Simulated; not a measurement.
# Ga3Y, a composed functional: a self-consistent calculation at fixed positions

Program: an electronic-structure code (development build), plane waves with its own PAW datasets. The cell is a known structure type with other elements put in, at an estimated volume. It was generated, and needn't be a real material.

## Input

Lengths are in Å, energies in eV and positions fractional. Keys for the starting density, mixing and convergence are left out.

```yaml
crystal:
  lattice:
    - [4.202855, 0.0, 0.0]
    - [0.0, 4.202855, 0.0]
    - [0.0, 0.0, 4.202855]
  atoms:
    - { symbol: Ga, position: [0.0, 0.5, 0.5] }
    - { symbol: Ga, position: [0.5, 0.0, 0.5] }
    - { symbol: Ga, position: [0.5, 0.5, 0.0] }
    - { symbol: "Y", position: [0.0, 0.0, 0.0] }
kpoints:
  mp_grid: { grid: [4, 4, 4], shift: [0.5, 0.5, 0.5] }
magnetization:
  spin_polarized: false
scf:
  occupations: { method: fermi_dirac }
  lower_state_search: "off"
hamiltonian:
  pseudopotentials: { kind: paw }
  xc: { exchange: { b88: 0.89, slater: 0.11 }, correlation: lda }
basis:
  ecutwfc: 420
```

## Result

- Free energy: -15331.7531 eV per cell, -3832.9383 eV per atom (its zero depends on the PAW datasets)
- Energy extrapolated to zero smearing: -15331.7241 eV per cell
- Valence electrons: 50
- k-points at the start of the run: 4
- Spin: not polarised

Electrons near each atom are the smooth valence density's integral over a sphere (radii in Å: Ga 1.40, Y 1.40). The spheres may overlap, only waves up to 11 Å⁻¹ are summed, and the values aren't ionic charges.

| Atom | Electrons |
|---|---|
| Ga 1 | 12.07 |
| Ga 2 | 12.07 |
| Ga 3 | 12.07 |
| Y 4 | 9.00 |

Long-wave Fourier components of the smooth valence density, as its integral over the cell times exp(-iG·r), in electrons:

| h k l | d, Å | Re | Im |
|---|---|---|---|
| 0 0 1 | 4.203 | -3.28 | 0.00 |
| 0 1 0 | 4.203 | -3.28 | 0.00 |
| 1 0 0 | 4.203 | -3.28 | 0.00 |
| 0 1 1 | 2.972 | -3.90 | 0.00 |
| 0 1 -1 | 2.972 | -3.90 | 0.00 |
| 1 0 1 | 2.972 | -3.90 | 0.00 |
| 1 0 -1 | 2.972 | -3.90 | 0.00 |
| 1 1 0 | 2.972 | -3.90 | 0.00 |
| 1 -1 0 | 2.972 | -3.90 | 0.00 |
| 1 1 1 | 2.426 | 27.9 | 0.00 |
| 1 1 -1 | 2.426 | 27.9 | 0.00 |
| 1 -1 1 | 2.426 | 27.9 | 0.00 |
| 1 -1 -1 | 2.426 | 27.9 | 0.00 |
| 0 0 2 | 2.101 | 24.7 | 0.00 |

This state isn't known to be the ground state.
